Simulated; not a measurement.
# Cl2N2Zr2, PBE: a self-consistent calculation at fixed positions

Program: an electronic-structure code (development build), plane waves with its own PAW datasets. The cell is strained, with displaced atoms. It was generated, and needn't be a real material.

## Input

Lengths are in Å, energies in eV and positions fractional. Keys for the starting density, mixing and convergence are left out.

```yaml
crystal:
  lattice:
    - [1.832105, 3.272042, 0.056916]
    - [-1.878643, 3.298911, 0.005499]
    - [0.147113, -2.098087, 9.113796]
  atoms:
    - { symbol: Cl, position: [0.328727, 0.355735, 0.162877] }
    - { symbol: Cl, position: [0.630411, 0.599957, 0.820035] }
    - { symbol: "N", position: [0.1907, 0.226309, 0.621956] }
    - { symbol: "N", position: [0.757751, 0.838448, 0.385341] }
    - { symbol: Zr, position: [0.126448, 0.182993, 0.355944] }
    - { symbol: Zr, position: [0.892731, 0.836991, 0.646209] }
kpoints:
  mp_grid: { grid: [6, 6, 2], shift: [0.0, 0.0, 0.5] }
magnetization:
  spin_polarized: false
scf:
  occupations: { method: fermi_dirac }
  lower_state_search: "off"
hamiltonian:
  pseudopotentials: { kind: paw }
  xc: pbe
basis:
  ecutwfc: 420
```

## Result

- Free energy: -11303.7166 eV per cell, -1883.9528 eV per atom (its zero depends on the PAW datasets)
- Energy extrapolated to zero smearing: -11303.7165 eV per cell
- Valence electrons: 48
- k-points at the start of the run: 36
- Spin: not polarised

Electrons near each atom are the smooth valence density's integral over a sphere (radii in Å: Cl 1.28, N 1.02, Zr 1.40). The spheres may overlap, only waves up to 11 Å⁻¹ are summed, and the values aren't ionic charges.

| Atom | Electrons |
|---|---|
| Cl 1 | 6.28 |
| Cl 2 | 6.29 |
| N 3 | 4.96 |
| N 4 | 4.95 |
| Zr 5 | 10.22 |
| Zr 6 | 10.23 |

Long-wave Fourier components of the smooth valence density, as the integral over the cell of the density times exp(-iG·r), in electrons:

| h k l | d, Å | Re | Im |
|---|---|---|---|
| 0 0 1 | 9.131 | -14.2 | 0.59 |
| 0 0 2 | 4.565 | -9.10 | -0.64 |
| 1 1 -1 | 3.254 | 6.47 | -3.03 |
| 0 1 0 | 3.222 | 2.83 | -1.67 |
| 1 1 0 | 3.209 | -10.6 | 0.36 |
| 1 0 0 | 3.201 | 6.40 | -0.86 |
| 0 1 -1 | 3.174 | 0.77 | 1.10 |
| 1 0 -1 | 3.102 | -1.70 | -0.92 |
| 0 0 3 | 3.043 | 8.31 | -1.64 |
| 1 0 1 | 2.946 | -14.5 | 0.01 |
| 1 1 -2 | 2.939 | -11.9 | 0.28 |
| 0 1 1 | 2.920 | -14.9 | -1.01 |
| 1 1 1 | 2.842 | 4.95 | 2.17 |
| 0 1 -2 | 2.814 | 2.09 | -0.30 |

This state isn't known to be the ground state.
